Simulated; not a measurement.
# O6Ti2Pd2, a composed functional: a self-consistent calculation at fixed positions

Program: an electronic-structure code (development build), plane waves with its own PAW datasets. The cell is a known structure type with other elements put in, at an estimated volume. It was generated, and needn't be a real material.

## Input

Lengths are in Å, energies in eV and positions fractional. Keys for the starting density, mixing and convergence are left out.

```yaml
crystal:
  lattice:
    - [2.498499, 4.327526, 0.0]
    - [-2.498499, 4.327526, 0.0]
    - [-2.498499, 1.442506, 4.213335]
  atoms:
    - { symbol: O, position: [0.665, 0.085, 0.75] }
    - { symbol: O, position: [0.25, 0.915, 0.75] }
    - { symbol: O, position: [0.835, 0.5, 0.75] }
    - { symbol: O, position: [0.75, 0.085, 0.25] }
    - { symbol: O, position: [0.335, 0.915, 0.25] }
    - { symbol: O, position: [0.165, 0.5, 0.25] }
    - { symbol: Ti, position: [0.0, 0.0, 0.0] }
    - { symbol: Ti, position: [0.5, 0.0, 0.5] }
    - { symbol: Pd, position: [0.25, 0.5, 0.75] }
    - { symbol: Pd, position: [0.75, 0.5, 0.25] }
kpoints:
  mp_grid: { grid: [5, 5, 4], shift: [0.0, 0.5, 0.5] }
magnetization:
  spin_polarized: false
scf:
  occupations: { method: fermi_dirac, width: 0.0164 }
  lower_state_search: "off"
hamiltonian:
  pseudopotentials: { kind: paw }
  xc: { exchange: r2scan, correlation: pbe }
basis:
  ecutwfc: 500
```

## Result

- Free energy: -22390.2984 eV per cell, -2239.0298 eV per atom (its zero depends on the PAW datasets)
- Energy extrapolated to zero smearing: -22390.2937 eV per cell
- Valence electrons: 96
- k-points at the start of the run: 30
- Spin: not polarised

Electrons near each atom are the smooth valence density's integral over a sphere (radii in Å: O 0.95, Ti 1.40, Pd 1.40). The spheres may overlap, only waves up to 11 Å⁻¹ are summed, and the values aren't ionic charges.

| Atom | Electrons |
|---|---|
| O 1 | 5.89 |
| O 2 | 5.89 |
| O 3 | 5.88 |
| O 4 | 5.89 |
| O 5 | 5.89 |
| O 6 | 5.88 |
| Ti 7 | 13.38 |
| Ti 8 | 13.38 |
| Pd 9 | 17.28 |
| Pd 10 | 17.28 |

Long-wave Fourier components of the smooth valence density, as its integral over the cell times exp(-iG·r), in electrons:

| h k l | d, Å | Re | Im |
|---|---|---|---|
| 0 1 0 | 3.571 | -2.71 | 0.00 |
| 1 0 -1 | 3.571 | -2.72 | 0.00 |
| 1 1 1 | 3.571 | -2.72 | 0.00 |
| 0 1 2 | 2.552 | 26.8 | 0.00 |
| 1 0 1 | 2.552 | 26.8 | 0.00 |
| 1 1 -1 | 2.552 | 26.8 | 0.00 |
| 1 2 1 | 2.498 | 22.4 | 0.00 |
| 1 -1 -1 | 2.498 | 22.4 | 0.00 |
| 2 1 0 | 2.498 | 22.4 | 0.00 |
| 1 2 0 | 2.149 | 12.7 | 0.00 |
| 1 2 2 | 2.149 | -12.7 | 0.00 |
| 1 -1 0 | 2.149 | -12.7 | 0.00 |
| 1 -1 -2 | 2.149 | 12.7 | 0.00 |
| 2 1 -1 | 2.149 | -12.7 | 0.00 |

This state isn't known to be the ground state.
